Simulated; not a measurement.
# Sb4Os2, a composed functional: a self-consistent calculation at fixed positions

Program: an electronic-structure code (development build), plane waves with its own PAW datasets. The cell is strained, with displaced atoms. It was generated, and needn't be a real material.

## Input

Lengths are in Å, energies in eV and positions fractional. Keys for the starting density, mixing and convergence are left out.

```yaml
crystal:
  lattice:
    - [6.00603, 0.076839, -0.018192]
    - [0.086469, 6.649554, 0.013288]
    - [-0.009835, 0.006383, 3.305249]
  atoms:
    - { symbol: Sb, position: [0.170584, 0.378014, 0.943795] }
    - { symbol: Sb, position: [0.818677, 0.644034, 0.983997] }
    - { symbol: Sb, position: [0.669796, 0.119914, 0.469942] }
    - { symbol: Sb, position: [0.339373, 0.854438, 0.529915] }
    - { symbol: Os, position: [0.99995, 0.011971, 0.992685] }
    - { symbol: Os, position: [0.524639, 0.476298, 0.463031] }
kpoints:
  mp_grid: { grid: [3, 3, 5], shift: [0.0, 0.5, 0.0] }
magnetization:
  spin_polarized: false
scf:
  occupations: { method: fermi_dirac }
  lower_state_search: "off"
hamiltonian:
  pseudopotentials: { kind: paw }
  xc: { exchange: { rpbe: 0.67, slater: 0.33 }, correlation: pbesol }
basis:
  ecutwfc: 420
```

## Result

- Free energy: -48309.2062 eV per cell, -8051.5344 eV per atom (its zero depends on the PAW datasets)
- Energy extrapolated to zero smearing: -48309.1967 eV per cell
- Valence electrons: 92
- k-points at the start of the run: 23
- Spin: not polarised

Electrons near each atom are the smooth valence density's integral over a sphere (radii in Å: Sb 1.40, Os 1.40). The spheres may overlap, only waves up to 11 Å⁻¹ are summed, and the values aren't ionic charges.

| Atom | Electrons |
|---|---|
| Sb 1 | 13.21 |
| Sb 2 | 13.26 |
| Sb 3 | 13.38 |
| Sb 4 | 13.20 |
| Os 5 | 14.83 |
| Os 6 | 14.91 |

Long-wave Fourier components of the smooth valence density, as its integral over the cell times exp(-iG·r), in electrons:

| h k l | d, Å | Re | Im |
|---|---|---|---|
| 0 1 0 | 6.648 | 0.14 | -0.57 |
| 1 0 0 | 6.004 | -1.34 | 2.91 |
| 1 1 0 | 4.514 | 9.34 | 0.14 |
| 1 -1 0 | 4.400 | 9.82 | 0.54 |
| 0 2 0 | 3.324 | 15.6 | 1.39 |
| 0 0 1 | 3.305 | -0.06 | 2.39 |
| 2 0 0 | 3.002 | -1.42 | -2.95 |
| 0 1 1 | 2.964 | -6.53 | 0.39 |
| 0 1 -1 | 2.955 | -3.95 | 1.31 |
| 1 2 0 | 2.940 | 30.1 | -2.02 |
| 1 0 -1 | 2.903 | 28.5 | -5.03 |
| 1 0 1 | 2.888 | 38.2 | 3.25 |
| 1 -2 0 | 2.877 | -28.4 | 4.96 |
| 2 1 0 | 2.763 | -19.2 | 0.40 |

This state isn't known to be the ground state.
